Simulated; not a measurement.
# SnTl2Cl6, a composed functional: a self-consistent calculation at fixed positions

Program: an electronic-structure code (development build), plane waves with its own PAW datasets. The cell is strained, with displaced atoms. It was generated, and needn't be a real material.

## Input

Lengths are in Å, energies in eV and positions fractional. Keys for the starting density, mixing and convergence are left out.

```yaml
crystal:
  lattice:
    - [-0.035959, 5.056238, 4.958232]
    - [4.840833, -0.13804, 5.060313]
    - [4.819263, 5.136748, -0.116469]
  atoms:
    - { symbol: Sn, position: [0.996253, 0.004268, 0.997075] }
    - { symbol: Tl, position: [0.251621, 0.248743, 0.250552] }
    - { symbol: Tl, position: [0.747875, 0.746389, 0.752248] }
    - { symbol: Cl, position: [0.763076, 0.232986, 0.245963] }
    - { symbol: Cl, position: [0.238698, 0.759158, 0.244047] }
    - { symbol: Cl, position: [0.24099, 0.760783, 0.76826] }
    - { symbol: Cl, position: [0.762409, 0.237058, 0.763856] }
    - { symbol: Cl, position: [0.245136, 0.240557, 0.757979] }
    - { symbol: Cl, position: [0.753961, 0.758127, 0.242931] }
kpoints:
  mp_grid: { grid: [3, 3, 3], shift: [0.5, 0.0, 0.5] }
magnetization:
  spin_polarized: false
scf:
  occupations: { method: fermi_dirac, width: 0.1403 }
  lower_state_search: "off"
hamiltonian:
  pseudopotentials: { kind: paw }
  xc:
    exchange: { pbe: { weight: 1.0, kappa: 0.575, mu: 0.1013 } }
    correlation: pbe
basis:
  ecutwfc: 420
```

## Result

- Free energy: -34712.3814 eV per cell, -3856.9313 eV per atom (its zero depends on the PAW datasets)
- Energy extrapolated to zero smearing: -34712.3813 eV per cell
- Valence electrons: 82
- k-points at the start of the run: 14
- Spin: not polarised

Electrons near each atom are the smooth valence density's integral over a sphere (radii in Å: Sn 1.40, Tl 1.40, Cl 1.28). The spheres may overlap, only waves up to 11 Å⁻¹ are summed, and the values aren't ionic charges.

| Atom | Electrons |
|---|---|
| Sn 1 | 12.45 |
| Tl 2 | 11.06 |
| Tl 3 | 11.06 |
| Cl 4 | 6.22 |
| Cl 5 | 6.16 |
| Cl 6 | 6.23 |
| Cl 7 | 6.19 |
| Cl 8 | 6.17 |
| Cl 9 | 6.17 |

Long-wave Fourier components of the smooth valence density, as its integral over the cell times exp(-iG·r), in electrons:

| h k l | d, Å | Re | Im |
|---|---|---|---|
| 0 1 0 | 5.894 | 14.0 | -0.24 |
| 0 0 1 | 5.860 | 13.9 | 0.11 |
| 1 0 0 | 5.746 | 13.3 | 0.23 |
| 1 1 1 | 5.690 | 14.0 | 0.09 |
| 1 0 1 | 5.162 | 2.09 | 0.29 |
| 1 1 0 | 5.064 | 2.02 | -0.28 |
| 0 1 1 | 4.848 | 2.16 | -0.08 |
| 0 1 -1 | 3.695 | 17.0 | 0.15 |
| 1 -1 0 | 3.554 | 16.8 | 0.64 |
| 2 1 1 | 3.540 | 16.6 | 0.19 |
| 1 1 2 | 3.513 | 16.7 | 1.35 |
| 1 0 -1 | 3.508 | 16.5 | 0.07 |
| 1 2 1 | 3.496 | 16.6 | 0.31 |
| 1 -1 1 | 3.135 | 7.99 | 0.58 |

This state isn't known to be the ground state.
